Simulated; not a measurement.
# Ce3, r2SCAN: a self-consistent calculation at fixed positions

Program: an electronic-structure code (development build), plane waves with its own PAW datasets. The system is an isolated atom, molecule or cluster in a periodic box.

## Input

Lengths are in Å, energies in eV and positions fractional. Keys for the starting density, mixing and convergence are left out.

```yaml
crystal:
  lattice:
    - [13.89246, 0.0, 0.0]
    - [0.0, 13.89246, 0.0]
    - [0.0, 0.0, 13.89246]
  atoms:
    - { symbol: Ce, position: [0.5, 0.5, 0.5] }
    - { symbol: Ce, position: [0.361226244, 0.638773756, 0.638773756] }
    - { symbol: Ce, position: [0.361226244, 0.361226244, 0.361226244] }
kpoints:
  mp_grid: { grid: [1, 1, 1], shift: [0.0, 0.0, 0.0] }
magnetization:
  spin_polarized: false
scf:
  occupations: { method: gaussian, width: 0.0536 }
hamiltonian:
  pseudopotentials: { kind: paw }
  xc: r2scan
basis:
  ecutwfc: 500
```

## Result

- Free energy: -19756.9269 eV per cell, -6585.6423 eV per atom (its zero depends on the PAW datasets)
- Energy extrapolated to zero smearing: -19756.8870 eV per cell
- Valence electrons: 36
- k-points at the start of the run: 1 (the crystal's symmetry wasn't imposed)
- Spin: not polarised

Electrons near each atom are the smooth valence density's integral over a sphere (radii in Å: Ce 1.40). The spheres may overlap, only waves up to 11 Å⁻¹ are summed, and the values aren't ionic charges.

| Atom | Electrons |
|---|---|
| Ce 1 | 9.34 |
| Ce 2 | 9.24 |
| Ce 3 | 9.24 |

Long-wave Fourier components of the smooth valence density, as its integral over the cell times exp(-iG·r), in electrons:

| h k l | d, Å | Re | Im |
|---|---|---|---|
| 0 0 1 | 13.893 | -25.9 | 0.00 |
| 0 1 0 | 13.893 | -25.9 | 0.00 |
| 1 0 0 | 13.893 | -26.0 | -17.5 |
| 0 1 1 | 9.823 | 7.18 | 0.00 |
| 0 1 -1 | 9.823 | 32.2 | 0.00 |
| 1 0 1 | 9.823 | 19.7 | 10.7 |
| 1 0 -1 | 9.823 | 19.7 | 10.7 |
| 1 1 0 | 9.823 | 19.7 | 10.7 |
| 1 -1 0 | 9.823 | 19.7 | 10.7 |
| 1 1 1 | 8.021 | -8.18 | 2.28 |
| 1 1 -1 | 8.021 | -23.4 | -15.7 |
| 1 -1 1 | 8.021 | -23.4 | -15.7 |
| 1 -1 -1 | 8.021 | -8.18 | 2.28 |
| 0 0 2 | 6.946 | 6.54 | 0.00 |

This state isn't known to be the ground state.
